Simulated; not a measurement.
# Sc2Rb2Cl6, PBE: a self-consistent calculation at fixed positions

Program: an electronic-structure code (development build), plane waves with its own PAW datasets. The cell is a known structure type with other elements put in, then strained and with its atoms displaced. It was generated, and needn't be a real material.

## Input

Lengths are in Å, energies in eV and positions fractional. Keys for the starting density, mixing and convergence are left out.

```yaml
crystal:
  lattice:
    - [3.575893, 6.233031, 0.093506]
    - [-3.441873, 6.155654, 0.003414]
    - [0.076953, 0.047796, 6.007535]
  atoms:
    - { symbol: Sc, position: [0.037621, 0.997156, 0.987182] }
    - { symbol: Sc, position: [0.974894, 0.024503, 0.509637] }
    - { symbol: Rb, position: [0.332822, 0.358719, 0.709728] }
    - { symbol: Rb, position: [0.65145, 0.672367, 0.256682] }
    - { symbol: Cl, position: [0.164484, 0.679845, 0.260013] }
    - { symbol: Cl, position: [0.324094, 0.808466, 0.759313] }
    - { symbol: Cl, position: [0.12381, 0.184932, 0.278987] }
    - { symbol: Cl, position: [0.863967, 0.275671, 0.753493] }
    - { symbol: Cl, position: [0.675498, 0.173537, 0.284721] }
    - { symbol: Cl, position: [0.866056, 0.848682, 0.741734] }
kpoints:
  mp_grid: { grid: [3, 3, 3], shift: [0.0, 0.0, 0.0] }
magnetization:
  spin_polarized: false
scf:
  occupations: { method: fermi_dirac }
  lower_state_search: "off"
hamiltonian:
  pseudopotentials: { kind: paw }
  xc: pbe
basis:
  ecutwfc: 420
```

## Result

- Free energy: -17299.5837 eV per cell, -1729.9584 eV per atom (its zero depends on the PAW datasets)
- Energy extrapolated to zero smearing: -17299.5288 eV per cell
- Valence electrons: 82
- k-points at the start of the run: 14
- Spin: not polarised

Electrons near each atom are the smooth valence density's integral over a sphere (radii in Å: Sc 1.40, Rb 1.40, Cl 1.28). The spheres may overlap, only waves up to 11 Å⁻¹ are summed, and the values aren't ionic charges.

| Atom | Electrons |
|---|---|
| Sc 1 | 10.19 |
| Sc 2 | 10.50 |
| Rb 3 | 7.45 |
| Rb 4 | 7.43 |
| Cl 5 | 6.29 |
| Cl 6 | 6.37 |
| Cl 7 | 6.35 |
| Cl 8 | 6.55 |
| Cl 9 | 6.31 |
| Cl 10 | 6.39 |

Long-wave Fourier components of the smooth valence density, as its integral over the cell times exp(-iG·r), in electrons:

| h k l | d, Å | Re | Im |
|---|---|---|---|
| 1 1 0 | 6.193 | 24.1 | -0.57 |
| 1 0 0 | 6.161 | 20.6 | -1.51 |
| 0 1 0 | 6.048 | 17.9 | -1.32 |
| 0 0 1 | 6.005 | -4.69 | 1.29 |
| 1 0 1 | 4.366 | 3.44 | -0.30 |
| 1 1 1 | 4.345 | -3.86 | -0.49 |
| 0 1 -1 | 4.293 | -1.06 | 1.64 |
| 1 1 -1 | 4.279 | 4.33 | -7.14 |
| 1 0 -1 | 4.237 | -3.01 | -4.76 |
| 0 1 1 | 4.231 | 1.63 | 5.95 |
| 2 1 0 | 3.592 | 16.4 | -2.59 |
| 1 2 0 | 3.525 | 16.1 | -3.07 |
| 1 -1 0 | 3.507 | 15.5 | 5.34 |
| 2 1 1 | 3.119 | -1.03 | -2.92 |

This state isn't known to be the ground state.
